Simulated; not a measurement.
# NaYbS2, PBE: a self-consistent calculation at fixed positions

Program: an electronic-structure code (development build), plane waves with its own PAW datasets. The cell is a known structure type with other elements put in, at an estimated volume. It was generated, and needn't be a real material.

## Input

Lengths are in Å, energies in eV and positions fractional. Keys for the starting density, mixing and convergence are left out.

```yaml
crystal:
  lattice:
    - [1.935395, 3.352201, 0.0]
    - [-1.935395, 3.352201, 0.0]
    - [0.0, -2.234797, 6.606525]
  atoms:
    - { symbol: Na, position: [0.0, 0.0, 0.0] }
    - { symbol: Yb, position: [0.5, 0.5, 0.5] }
    - { symbol: S, position: [0.24238, 0.24238, 0.72714] }
    - { symbol: S, position: [0.75762, 0.75762, 0.27286] }
kpoints:
  mp_grid: { grid: [5, 5, 3], shift: [0.0, 0.0, 0.5] }
magnetization:
  spin_polarized: false
scf:
  occupations: { method: fermi_dirac, width: 0.0198 }
  lower_state_search: "off"
hamiltonian:
  pseudopotentials: { kind: paw }
  xc: pbe
basis:
  ecutwfc: 420
```

## Result

- Free energy: -17091.8067 eV per cell, -4272.9517 eV per atom (its zero depends on the PAW datasets)
- Energy extrapolated to zero smearing: -17091.8043 eV per cell
- Valence electrons: 45
- k-points at the start of the run: 24
- Spin: not polarised

Electrons near each atom are the smooth valence density's integral over a sphere (radii in Å: Na 1.40, Yb 1.40, S 1.32). The spheres may overlap, only waves up to 11 Å⁻¹ are summed, and the values aren't ionic charges.

| Atom | Electrons |
|---|---|
| Na 1 | 8.29 |
| Yb 2 | 22.08 |
| S 3 | 5.39 |
| S 4 | 5.39 |

Long-wave Fourier components of the smooth valence density, as the integral over the cell of the density times exp(-iG·r), in electrons:

| h k l | d, Å | Re | Im |
|---|---|---|---|
| 0 0 1 | 6.606 | -15.0 | 0.00 |
| 1 0 0 | 3.305 | -10.1 | 0.00 |
| 1 1 -1 | 3.305 | -10.1 | 0.00 |
| 0 1 0 | 3.305 | -10.1 | 0.00 |
| 0 0 2 | 3.303 | 18.2 | 0.00 |
| 1 0 -1 | 3.175 | 17.9 | 0.00 |
| 1 1 0 | 3.175 | 17.9 | 0.00 |
| 0 1 -1 | 3.175 | 17.9 | 0.00 |
| 1 0 1 | 2.776 | 26.6 | 0.00 |
| 0 1 1 | 2.776 | 26.6 | 0.00 |
| 1 1 -2 | 2.776 | 26.6 | 0.00 |
| 0 1 -2 | 2.560 | -7.61 | 0.00 |
| 1 0 -2 | 2.560 | -7.61 | 0.00 |
| 1 1 1 | 2.560 | -7.61 | 0.00 |

This state isn't known to be the ground state.
